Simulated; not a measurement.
# N3Y3B, ωPBEh: a self-consistent calculation at fixed positions

Program: an electronic-structure code (development build), plane waves with its own PAW datasets. The cell is a known structure type with other elements put in, then strained and with its atoms displaced. It was generated, and needn't be a real material.

## Input

Lengths are in Å, energies in eV and positions fractional. Keys for the starting density, mixing and convergence are left out.

```yaml
crystal:
  lattice:
    - [3.586935, -0.006764, 0.021263]
    - [-0.006764, 3.628712, -0.000509]
    - [0.049204, -0.001179, 8.060921]
  atoms:
    - { symbol: "N", position: [0.978221, 0.004924, 0.332541] }
    - { symbol: "N", position: [0.983747, 0.971822, 0.659882] }
    - { symbol: "Y", position: [0.503945, 0.493189, 0.282009] }
    - { symbol: "Y", position: [0.501852, 0.485831, 0.716292] }
    - { symbol: "N", position: [0.495931, 0.496051, 0.990695] }
    - { symbol: "Y", position: [0.991944, 0.990228, 0.002309] }
    - { symbol: B, position: [0.998515, 0.027042, 0.50299] }
kpoints:
  mp_grid: { grid: [3, 3, 1], shift: [0, 0, 0] }
magnetization:
  spin_polarized: false
scf:
  occupations: { method: cold, width: 0.0158 }
hamiltonian:
  pseudopotentials: { kind: paw }
  xc: wpbeh
basis:
  ecutwfc: 420
```

## Result

The hybrid ran on the mesh above. Its free energy and density were then corrected to a 5×5×3 mesh, by adding the change that a PBE run showed between the two meshes.

- Free energy: -12866.6132 eV per cell, -1838.0876 eV per atom (its zero depends on the PAW datasets)
- Valence electrons: 51
- k-points at the start of the run: 5
- Spin: not polarised

Electrons near each atom are the smooth valence density's integral over a sphere (radii in Å: N 1.02, Y 1.40, B 1.15). The spheres may overlap, only waves up to 11 Å⁻¹ are summed, and the values aren't ionic charges.

| Atom | Electrons |
|---|---|
| N 1 | 5.09 |
| N 2 | 5.20 |
| Y 3 | 8.96 |
| Y 4 | 9.02 |
| N 5 | 4.83 |
| Y 6 | 8.93 |
| B 7 | 4.54 |

Long-wave Fourier components of the smooth valence density, as its integral over the cell times exp(-iG·r), in electrons:

| h k l | d, Å | Re | Im |
|---|---|---|---|
| 0 0 1 | 8.060 | 2.97 | 0.04 |
| 0 0 2 | 4.030 | -3.65 | -0.11 |
| 0 1 0 | 3.629 | -0.94 | -0.29 |
| 1 0 0 | 3.587 | -0.91 | 1.40 |
| 0 1 -1 | 3.309 | -0.46 | 0.81 |
| 0 1 1 | 3.308 | -1.22 | 0.02 |
| 1 0 1 | 3.292 | -0.68 | -0.65 |
| 1 0 -1 | 3.262 | -1.10 | 0.04 |
| 0 1 -2 | 2.697 | 7.47 | 0.94 |
| 0 1 2 | 2.696 | 8.52 | -0.22 |
| 1 0 2 | 2.696 | 7.95 | -1.00 |
| 0 0 3 | 2.687 | 18.2 | 0.98 |
| 1 0 -2 | 2.663 | 7.97 | 0.26 |
| 1 -1 0 | 2.556 | 22.8 | -0.34 |

This state isn't known to be the ground state.
